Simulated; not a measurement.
# P, a composed functional: a self-consistent calculation at fixed positions

Program: an electronic-structure code (development build), plane waves with its own PAW datasets. The system is an isolated atom, molecule or cluster in a periodic box.

## Input

Lengths are in Å, energies in eV and positions fractional. Keys for the starting density, mixing and convergence are left out.

```yaml
crystal:
  lattice:
    - [9.848515, 0.0, 0.0]
    - [0.0, 10.76195, 0.0]
    - [0.0, 0.0, 8.448563]
  atoms:
    - { symbol: P, position: [0.056542, 0.368353, 0.383586] }
kpoints:
  mp_grid: { grid: [1, 1, 1], shift: [0.0, 0.0, 0.0] }
magnetization:
  spin_polarized: false
scf:
  occupations: { method: fermi_dirac, width: 0.0123 }
  lower_state_search: "off"
hamiltonian:
  pseudopotentials: { kind: paw }
  xc: { exchange: { pbe: 0.69, b88: 0.31 }, correlation: pbe }
basis:
  ecutwfc: 420
```

## Result

- Free energy: -751.3761 eV per cell, -751.3761 eV per atom (its zero depends on the PAW datasets)
- Energy extrapolated to zero smearing: -751.3505 eV per cell
- Valence electrons: 5
- k-points at the start of the run: 1
- Spin: not polarised

Electrons near each atom are the smooth valence density's integral over a sphere (radii in Å: P 1.39). The spheres may overlap, only waves up to 11 Å⁻¹ are summed, and the values aren't ionic charges.

| Atom | Electrons |
|---|---|
| P 1 | 3.69 |

Long-wave Fourier components of the smooth valence density, as its integral over the cell times exp(-iG·r), in electrons:

| h k l | d, Å | Re | Im |
|---|---|---|---|
| 0 1 0 | 10.762 | -3.09 | -3.36 |
| 1 0 0 | 9.848 | 4.21 | -1.56 |
| 0 0 1 | 8.449 | -3.22 | -2.89 |
| 1 1 0 | 7.266 | -3.66 | -1.87 |
| 1 -1 0 | 7.266 | -1.55 | 3.80 |
| 0 1 1 | 6.645 | 0.05 | 3.95 |
| 0 1 -1 | 6.645 | 3.94 | 0.38 |
| 1 0 1 | 6.412 | -3.61 | -1.43 |
| 1 0 -1 | 6.412 | -1.81 | 3.44 |
| 1 1 1 | 5.509 | 1.28 | 3.32 |
| 1 1 -1 | 5.509 | 3.44 | -0.91 |
| 1 -1 1 | 5.509 | 3.20 | -1.55 |
| 1 -1 -1 | 5.509 | -1.20 | -3.35 |
| 0 2 0 | 5.381 | -0.29 | 3.49 |

This state isn't known to be the ground state.
